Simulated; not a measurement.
# Na2O2Hg, r2SCAN: a self-consistent calculation at fixed positions

Program: an electronic-structure code (development build), plane waves with its own PAW datasets. The cell is strained, with displaced atoms. It was generated, and needn't be a real material.

## Input

Lengths are in Å, energies in eV and positions fractional. Keys for the starting density, mixing and convergence are left out.

```yaml
crystal:
  lattice:
    - [-0.010864, 3.396915, -0.117638]
    - [3.394425, -0.010864, 0.122162]
    - [1.453886, 1.922111, -6.769086]
  atoms:
    - { symbol: Na, position: [0.328897, 0.328398, 0.358327] }
    - { symbol: Na, position: [0.676698, 0.677711, 0.650417] }
    - { symbol: O, position: [0.177024, 0.160396, 0.692793] }
    - { symbol: O, position: [0.866254, 0.853142, 0.29287] }
    - { symbol: Hg, position: [0.033977, 0.007363, 0.987108] }
kpoints:
  mp_grid: { grid: [6, 5, 3], shift: [0.0, 0.0, 0.0] }
magnetization:
  spin_polarized: false
scf:
  occupations: { method: methfessel_paxton, width: 0.1462 }
  lower_state_search: "off"
hamiltonian:
  pseudopotentials: { kind: paw }
  xc: r2scan
basis:
  ecutwfc: 500
```

## Result

- Free energy: -17942.8914 eV per cell, -3588.5783 eV per atom (its zero depends on the PAW datasets)
- Energy extrapolated to zero smearing: -17942.8914 eV per cell
- Valence electrons: 50
- k-points at the start of the run: 46
- Spin: not polarised

Electrons near each atom are the smooth valence density's integral over a sphere (radii in Å: Na 1.40, O 0.95, Hg 1.40). The spheres may overlap, only waves up to 11 Å⁻¹ are summed, and the values aren't ionic charges.

| Atom | Electrons |
|---|---|
| Na 1 | 8.40 |
| Na 2 | 8.40 |
| O 3 | 5.64 |
| O 4 | 5.58 |
| Hg 5 | 18.75 |

Long-wave Fourier components of the smooth valence density, as the integral over the cell of the density times exp(-iG·r), in electrons:

| h k l | d, Å | Re | Im |
|---|---|---|---|
| 0 0 1 | 6.747 | 4.17 | 1.53 |
| 0 0 2 | 3.373 | 1.77 | 1.68 |
| 1 0 1 | 3.343 | 13.4 | -2.06 |
| 0 1 0 | 3.342 | 12.7 | -0.75 |
| 1 0 0 | 3.237 | 11.9 | -3.43 |
| 0 1 1 | 3.232 | 13.1 | 0.77 |
| 0 1 -1 | 2.803 | 16.2 | -0.66 |
| 1 0 2 | 2.801 | 16.3 | -1.15 |
| 1 0 -1 | 2.623 | 15.3 | -1.68 |
| 0 1 2 | 2.619 | 15.6 | 0.00 |
| 1 -1 0 | 2.400 | 29.2 | -2.33 |
| 1 1 1 | 2.393 | 29.0 | -3.51 |
| 1 -1 1 | 2.335 | 0.20 | -0.52 |
| 1 1 0 | 2.257 | -0.30 | -1.69 |

This state isn't known to be the ground state.
